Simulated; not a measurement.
# Br6C2H2Bi, PBE: a self-consistent calculation at fixed positions

Program: an electronic-structure code (development build), plane waves with its own PAW datasets. The cell is a crystal's, with a point defect. It was generated, and needn't be a real material.

## Input

Lengths are in Å, energies in eV and positions fractional. Keys for the starting density, mixing and convergence are left out.

```yaml
crystal:
  lattice:
    - [3.335412, 5.773602, -0.003943]
    - [-3.337751, 5.774953, -0.052886]
    - [0.05639, -0.037803, 7.690676]
  atoms:
    - { symbol: Br, position: [0.702968, 0.940653, 0.99442] }
    - { symbol: Br, position: [0.049436, 0.637454, 0.497014] }
    - { symbol: Br, position: [0.388307, 0.683328, 0.009706] }
    - { symbol: Br, position: [0.320068, 0.034794, 0.523693] }
    - { symbol: Br, position: [0.927578, 0.373101, 0.994562] }
    - { symbol: Br, position: [0.647431, 0.312841, 0.50615] }
    - { symbol: C, position: [0.653821, 0.685749, 0.095505] }
    - { symbol: C, position: [0.30847, 0.35667, 0.593776] }
    - { symbol: H, position: [0.692175, 0.632617, 0.2404] }
    - { symbol: H, position: [0.335449, 0.339148, 0.738781] }
    - { symbol: Bi, position: [0.060028, 0.622205, 0.173173] }
kpoints:
  mp_grid: { grid: [3, 3, 3], shift: [0.0, 0.0, 0.0] }
magnetization:
  spin_polarized: false
scf:
  occupations: { method: fermi_dirac, width: 0.0221 }
hamiltonian:
  pseudopotentials: { kind: paw }
  xc: pbe
basis:
  ecutwfc: 420
```

## Result

- Free energy: -29621.9220 eV per cell, -2692.9020 eV per atom (its zero depends on the PAW datasets)
- Energy extrapolated to zero smearing: -29621.9132 eV per cell
- Valence electrons: 67
- k-points at the start of the run: 14
- Spin: not polarised

Electrons near each atom are the smooth valence density's integral over a sphere (radii in Å: Br 1.40, C 1.06, H 0.66, Bi 1.40). The spheres may overlap, only waves up to 11 Å⁻¹ are summed, and the values aren't ionic charges.

| Atom | Electrons |
|---|---|
| Br 1 | 6.16 |
| Br 2 | 6.29 |
| Br 3 | 6.31 |
| Br 4 | 5.99 |
| Br 5 | 6.16 |
| Br 6 | 5.97 |
| C 7 | 3.91 |
| C 8 | 3.71 |
| H 9 | 0.78 |
| H 10 | 0.82 |
| Bi 11 | 12.97 |

Long-wave Fourier components of the smooth valence density, as its integral over the cell times exp(-iG·r), in electrons:

| h k l | d, Å | Re | Im |
|---|---|---|---|
| 0 0 1 | 7.690 | 6.00 | -10.7 |
| 0 1 0 | 5.778 | -14.3 | 9.65 |
| 1 0 0 | 5.777 | 6.04 | -2.86 |
| 1 1 0 | 5.774 | -9.60 | 9.87 |
| 0 1 -1 | 4.659 | -15.3 | 4.96 |
| 1 1 -1 | 4.639 | -7.47 | -7.88 |
| 1 0 1 | 4.636 | 4.79 | -0.88 |
| 1 0 -1 | 4.601 | 3.10 | 17.0 |
| 1 1 1 | 4.596 | 2.92 | -0.94 |
| 0 1 1 | 4.581 | 7.82 | 20.0 |
| 0 0 2 | 3.845 | 18.8 | -14.8 |
| 1 -1 0 | 3.336 | -11.1 | -2.62 |
| 1 2 0 | 3.335 | -5.78 | -9.40 |
| 2 1 0 | 3.334 | -3.54 | 10.6 |

This state isn't known to be the ground state.
